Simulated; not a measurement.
# Sn4Ni3, BLYP +U with spin-orbit coupling: a self-consistent calculation at fixed positions

Program: an electronic-structure code (development build), plane waves with its own PAW datasets. The cell is strained, with displaced atoms. It was generated, and needn't be a real material.

## Input

Lengths are in Å, energies in eV and positions fractional. Keys for the starting density, mixing and convergence are left out.

```yaml
crystal:
  lattice:
    - [-0.093331, 4.110615, 0.046862]
    - [6.085652, -2.195694, 0.214406]
    - [1.139408, -0.089239, -5.002519]
  atoms:
    - { symbol: Sn, position: [0.196882, 0.360198, 0.171062] }
    - { symbol: Sn, position: [0.800423, 0.646083, 0.812477] }
    - { symbol: Ni, position: [0.027865, 0.022619, 0.987403], spin: 2, spin_axis: [0.22205, -0.01739, -0.97488] }
    - { symbol: Sn, position: [0.479597, 0.841354, 0.312929] }
    - { symbol: Sn, position: [0.576946, 0.172916, 0.66851] }
    - { symbol: Ni, position: [0.169195, 0.426712, 0.655853], spin: 2, spin_axis: [0.22205, -0.01739, -0.97488] }
    - { symbol: Ni, position: [0.790494, 0.577552, 0.330408], spin: 2, spin_axis: [0.22205, -0.01739, -0.97488] }
kpoints:
  mp_grid: { grid: [5, 3, 4], shift: [0.0, 0.0, 0.5] }
magnetization:
  noncollinear: true
  spin_orbit: true
scf:
  occupations: { method: gaussian, width: 0.2468 }
hamiltonian:
  pseudopotentials: { kind: paw_fr }
  xc: blyp
  hubbard:
    projectors: all-electron-ortho-atomic
    sites: [{ species: Ni, l: d, u_eff: 1.59 }]
basis:
  ecutwfc: 420
```

## Result

- Free energy: -41714.3538 eV per cell, -5959.1934 eV per atom (its zero depends on the PAW datasets)
- Energy extrapolated to zero smearing: -41714.3040 eV per cell
- Valence electrons: 110
- k-points at the start of the run: 60
- Spin: spinor wavefunctions, with every site's spin moment under 0.01 μB

Electrons near each atom are the smooth valence density's integral over a sphere (radii in Å: Sn 1.40, Ni 1.38). The spheres may overlap, only waves up to 11 Å⁻¹ are summed, and the values aren't ionic charges.

| Atom | Electrons |
|---|---|
| Sn 1 | 12.52 |
| Sn 2 | 12.49 |
| Ni 3 | 17.80 |
| Sn 4 | 12.37 |
| Sn 5 | 12.42 |
| Ni 6 | 17.99 |
| Ni 7 | 17.97 |

Eigenvalues of the Hubbard occupation matrices (spin and orbital together):

- Ni 3 3d: 0.82 0.82 0.86 0.86 0.93 0.93 0.95 0.95 0.96 0.96
- Ni 6 3d: 0.87 0.87 0.89 0.89 0.90 0.90 0.92 0.92 0.94 0.94
- Ni 7 3d: 0.87 0.87 0.88 0.88 0.90 0.90 0.92 0.92 0.94 0.94

Long-wave Fourier components of the smooth valence density, as its integral over the cell times exp(-iG·r), in electrons:

| h k l | d, Å | Re | Im |
|---|---|---|---|
| 0 1 0 | 5.938 | -15.9 | -2.22 |
| 0 0 1 | 5.042 | -0.92 | 0.48 |
| 0 1 1 | 4.245 | 33.4 | -0.69 |
| 1 -1 0 | 3.930 | 14.2 | 2.13 |
| 1 0 0 | 3.834 | 14.0 | 2.13 |
| 0 1 -1 | 3.538 | 6.23 | -2.04 |
| 1 -1 -1 | 3.236 | 22.9 | 1.78 |
| 1 0 1 | 3.105 | 20.7 | 0.48 |
| 1 0 -1 | 3.002 | 13.4 | -9.06 |
| 1 -1 1 | 2.979 | 20.6 | -3.71 |
| 0 2 0 | 2.969 | 17.5 | -3.41 |
| 1 -2 0 | 2.909 | -13.5 | -1.81 |
| 1 1 0 | 2.795 | -25.0 | -5.52 |
| 0 2 1 | 2.791 | 13.8 | -3.48 |

This state isn't known to be the ground state.
